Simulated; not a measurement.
# NAs, r2SCAN: a self-consistent calculation at fixed positions

Program: an electronic-structure code (development build), plane waves with its own PAW datasets. The cell is a known structure type with other elements put in, at an estimated volume. It was generated, and needn't be a real material.

## Input

Lengths are in Å, energies in eV and positions fractional. Keys for the starting density, mixing and convergence are left out.

```yaml
crystal:
  lattice:
    - [0.0, 2.375111, 2.375111]
    - [2.375111, 0.0, 2.375111]
    - [2.375111, 2.375111, 0.0]
  atoms:
    - { symbol: "N", position: [0.5, 0.5, 0.5] }
    - { symbol: As, position: [0.0, 0.0, 0.0] }
kpoints:
  mp_grid: { grid: [7, 7, 7], shift: [0.0, 0.0, 0.0] }
magnetization:
  spin_polarized: false
scf:
  occupations: { method: fermi_dirac }
  lower_state_search: "off"
hamiltonian:
  pseudopotentials: { kind: paw }
  xc: r2scan
basis:
  ecutwfc: 500
```

## Result

- Free energy: -5246.9988 eV per cell, -2623.4994 eV per atom (its zero depends on the PAW datasets)
- Energy extrapolated to zero smearing: -5246.9937 eV per cell
- Valence electrons: 20
- k-points at the start of the run: 20
- Spin: not polarised

Electrons near each atom are the smooth valence density's integral over a sphere (radii in Å: N 1.02, As 1.40). The spheres may overlap, only waves up to 11 Å⁻¹ are summed, and the values aren't ionic charges.

| Atom | Electrons |
|---|---|
| N 1 | 4.60 |
| As 2 | 13.67 |

Long-wave Fourier components of the smooth valence density, as its integral over the cell times exp(-iG·r), in electrons:

| h k l | d, Å | Re | Im |
|---|---|---|---|
| 0 0 1 | 2.743 | 6.22 | 0.00 |
| 0 1 0 | 2.743 | 6.22 | 0.00 |
| 1 0 0 | 2.743 | 6.22 | 0.00 |
| 1 1 1 | 2.743 | 6.22 | 0.00 |
| 0 1 1 | 2.375 | 11.0 | 0.00 |
| 1 0 1 | 2.375 | 11.0 | 0.00 |
| 1 1 0 | 2.375 | 11.0 | 0.00 |
| 0 1 -1 | 1.679 | 7.25 | 0.00 |
| 1 0 -1 | 1.679 | 7.25 | 0.00 |
| 1 1 2 | 1.679 | 7.25 | 0.00 |
| 1 2 1 | 1.679 | 7.25 | 0.00 |
| 1 -1 0 | 1.679 | 7.25 | 0.00 |
| 2 1 1 | 1.679 | 7.25 | 0.00 |
| 0 1 2 | 1.432 | 3.99 | 0.00 |

This state isn't known to be the ground state.
